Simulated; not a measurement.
# Sr2Hg4, PBE: a self-consistent calculation at fixed positions

Program: an electronic-structure code (development build), plane waves with its own PAW datasets. The cell is a known structure type with other elements put in, then strained and with its atoms displaced. It was generated, and needn't be a real material.

## Input

Lengths are in Å, energies in eV and positions fractional. Keys for the starting density, mixing and convergence are left out.

```yaml
crystal:
  lattice:
    - [0.074047, 4.404026, 4.484509]
    - [4.684844, 0.008279, 4.550276]
    - [4.606151, 4.391101, 0.086972]
  atoms:
    - { symbol: Sr, position: [0.003274, 0.971217, 0.983472] }
    - { symbol: Sr, position: [0.24107, 0.219566, 0.289219] }
    - { symbol: Hg, position: [0.635096, 0.622171, 0.643959] }
    - { symbol: Hg, position: [0.14026, 0.578348, 0.650646] }
    - { symbol: Hg, position: [0.668984, 0.593523, 0.097188] }
    - { symbol: Hg, position: [0.624062, 0.165004, 0.65387] }
kpoints:
  mp_grid: { grid: [4, 4, 4], shift: [0.0, 0.0, 0.0] }
magnetization:
  spin_polarized: false
scf:
  occupations: { method: fermi_dirac }
  lower_state_search: "off"
hamiltonian:
  pseudopotentials: { kind: paw }
  xc: pbe
basis:
  ecutwfc: 420
```

## Result

- Free energy: -62344.0928 eV per cell, -10390.6821 eV per atom (its zero depends on the PAW datasets)
- Energy extrapolated to zero smearing: -62344.0239 eV per cell
- Valence electrons: 100
- k-points at the start of the run: 36
- Spin: not polarised

Electrons near each atom are the smooth valence density's integral over a sphere (radii in Å: Sr 1.40, Hg 1.40). The spheres may overlap, only waves up to 11 Å⁻¹ are summed, and the values aren't ionic charges.

| Atom | Electrons |
|---|---|
| Sr 1 | 8.00 |
| Sr 2 | 7.99 |
| Hg 3 | 18.56 |
| Hg 4 | 18.56 |
| Hg 5 | 18.55 |
| Hg 6 | 18.58 |

Long-wave Fourier components of the smooth valence density, as its integral over the cell times exp(-iG·r), in electrons:

| h k l | d, Å | Re | Im |
|---|---|---|---|
| 1 1 1 | 5.247 | -17.4 | -12.4 |
| 0 1 0 | 5.233 | -24.0 | 8.79 |
| 1 0 0 | 5.137 | -13.0 | 18.9 |
| 0 0 1 | 5.116 | -10.7 | 24.9 |
| 0 1 1 | 4.606 | 1.13 | -0.08 |
| 1 1 0 | 4.472 | -1.12 | -1.29 |
| 1 0 1 | 4.393 | 0.08 | 1.69 |
| 1 2 1 | 3.264 | 11.2 | 21.6 |
| 1 -1 0 | 3.181 | 9.49 | -6.97 |
| 1 1 2 | 3.177 | 7.75 | -8.36 |
| 1 0 -1 | 3.156 | 10.4 | 8.79 |
| 2 1 1 | 3.142 | 8.41 | -2.49 |
| 0 1 -1 | 3.127 | 7.66 | 10.4 |
| 1 2 2 | 2.784 | 9.88 | -20.7 |

This state isn't known to be the ground state.
